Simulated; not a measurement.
# K2CaMoO6, r2SCAN: a self-consistent calculation at fixed positions

Program: an electronic-structure code (development build), plane waves with its own PAW datasets. The cell is a known structure type with other elements put in, at an estimated volume. It was generated, and needn't be a real material.

## Input

Lengths are in Å, energies in eV and positions fractional. Keys for the starting density, mixing and convergence are left out.

```yaml
crystal:
  lattice:
    - [0.0, 4.152076, 4.152076]
    - [4.152076, 0.0, 4.152076]
    - [4.152076, 4.152076, 0.0]
  atoms:
    - { symbol: K, position: [0.25, 0.25, 0.25] }
    - { symbol: K, position: [0.75, 0.75, 0.75] }
    - { symbol: Ca, position: [0.0, 0.0, 0.0] }
    - { symbol: Mo, position: [0.5, 0.5, 0.5] }
    - { symbol: O, position: [0.72814, 0.27186, 0.27186] }
    - { symbol: O, position: [0.27186, 0.72814, 0.27186] }
    - { symbol: O, position: [0.27186, 0.72814, 0.72814] }
    - { symbol: O, position: [0.72814, 0.27186, 0.72814] }
    - { symbol: O, position: [0.27186, 0.27186, 0.72814] }
    - { symbol: O, position: [0.72814, 0.72814, 0.27186] }
kpoints:
  mp_grid: { grid: [4, 4, 4], shift: [0.0, 0.0, 0.0] }
magnetization:
  spin_polarized: false
scf:
  occupations: { method: fermi_dirac }
  lower_state_search: "off"
hamiltonian:
  pseudopotentials: { kind: paw }
  xc: r2scan
basis:
  ecutwfc: 500
```

## Result

- Free energy: -13289.9570 eV per cell, -1328.9957 eV per atom (its zero depends on the PAW datasets)
- Energy extrapolated to zero smearing: -13289.8228 eV per cell
- Valence electrons: 78
- k-points at the start of the run: 8
- Spin: not polarised

Electrons near each atom are the smooth valence density's integral over a sphere (radii in Å: K 1.40, Ca 1.40, Mo 1.40, O 0.95). The spheres may overlap, only waves up to 11 Å⁻¹ are summed, and the values aren't ionic charges.

| Atom | Electrons |
|---|---|
| K 1 | 7.85 |
| K 2 | 7.85 |
| Ca 3 | 8.79 |
| Mo 4 | 13.95 |
| O 5 | 5.66 |
| O 6 | 5.66 |
| O 7 | 5.66 |
| O 8 | 5.66 |
| O 9 | 5.66 |
| O 10 | 5.66 |

Long-wave Fourier components of the smooth valence density, as its integral over the cell times exp(-iG·r), in electrons:

| h k l | d, Å | Re | Im |
|---|---|---|---|
| 0 0 1 | 4.794 | -7.31 | 0.00 |
| 0 1 0 | 4.794 | -7.31 | 0.00 |
| 1 0 0 | 4.794 | -7.31 | 0.00 |
| 1 1 1 | 4.794 | -7.31 | 0.00 |
| 0 1 1 | 4.152 | 14.8 | 0.00 |
| 1 0 1 | 4.152 | 14.8 | 0.00 |
| 1 1 0 | 4.152 | 14.8 | 0.00 |
| 0 1 -1 | 2.936 | 14.5 | 0.00 |
| 1 0 -1 | 2.936 | 14.5 | 0.00 |
| 1 1 2 | 2.936 | 14.5 | 0.00 |
| 1 2 1 | 2.936 | 14.5 | 0.00 |
| 1 -1 0 | 2.936 | 14.5 | 0.00 |
| 2 1 1 | 2.936 | 14.5 | 0.00 |
| 0 1 2 | 2.504 | -0.26 | 0.00 |

This state isn't known to be the ground state.
